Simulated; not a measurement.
# PbCd, a composed functional: a self-consistent calculation at fixed positions

Program: an electronic-structure code (development build), plane waves with its own PAW datasets. The system is an isolated atom, molecule or cluster in a periodic box.

## Input

Lengths are in Å, energies in eV and positions fractional. Keys for the starting density, mixing and convergence are left out.

```yaml
crystal:
  lattice:
    - [12.290716, 0.0, 0.0]
    - [0.0, 12.290716, 0.0]
    - [0.0, 0.0, 12.290716]
  atoms:
    - { symbol: Pb, position: [0.5, 0.5, 0.374111757], spin: 1.0 }
    - { symbol: Cd, position: [0.5, 0.5, 0.625888243], spin: 1.0 }
kpoints:
  mp_grid: { grid: [1, 1, 1], shift: [0.0, 0.0, 0.0] }
magnetization:
  spin_polarized: true
scf:
  occupations: { method: fermi_dirac, width: 0.0138 }
hamiltonian:
  pseudopotentials: { kind: paw }
  xc: { exchange: { pbe: 0.8, rpbe: 0.2 }, correlation: vwn5 }
basis:
  ecutwfc: 420
```

## Result

- Free energy: -20317.1012 eV per cell, -10158.5506 eV per atom (its zero depends on the PAW datasets)
- Energy extrapolated to zero smearing: -20317.1011 eV per cell
- Valence electrons: 34
- k-points at the start of the run: 1
- Spin: collinear
- Total spin moment of the cell: about 2.0 μB

Electrons near each atom are the smooth valence density's integral over a sphere (radii in Å: Pb 1.40, Cd 1.40). The spheres may overlap, only waves up to 11 Å⁻¹ are summed, and the values aren't ionic charges. The spin moments are the program's own, from other spheres that don't overlap.

| Atom | Electrons | Spin moment, μB |
|---|---|---|
| Pb 1 | 11.88 | 0.60 |
| Cd 2 | 18.59 | 0.02 |

Long-wave Fourier components of the smooth valence density, as its integral over the cell times exp(-iG·r), in electrons:

| h k l | d, Å | Re | Im |
|---|---|---|---|
| 0 0 1 | 12.291 | -23.2 | 4.17 |
| 0 1 0 | 12.291 | -32.7 | 0.00 |
| 1 0 0 | 12.291 | -32.7 | 0.00 |
| 0 1 1 | 8.691 | 22.3 | -4.27 |
| 0 1 -1 | 8.691 | 22.3 | 4.27 |
| 1 0 1 | 8.691 | 22.3 | -4.27 |
| 1 0 -1 | 8.691 | 22.3 | 4.27 |
| 1 1 0 | 8.691 | 31.6 | 0.00 |
| 1 -1 0 | 8.691 | 31.6 | 0.00 |
| 1 1 1 | 7.096 | -21.6 | 4.34 |
| 1 1 -1 | 7.096 | -21.6 | -4.34 |
| 1 -1 1 | 7.096 | -21.6 | 4.34 |
| 1 -1 -1 | 7.096 | -21.6 | -4.34 |
| 0 0 2 | 6.145 | -0.17 | -5.99 |

This state isn't known to be the ground state.
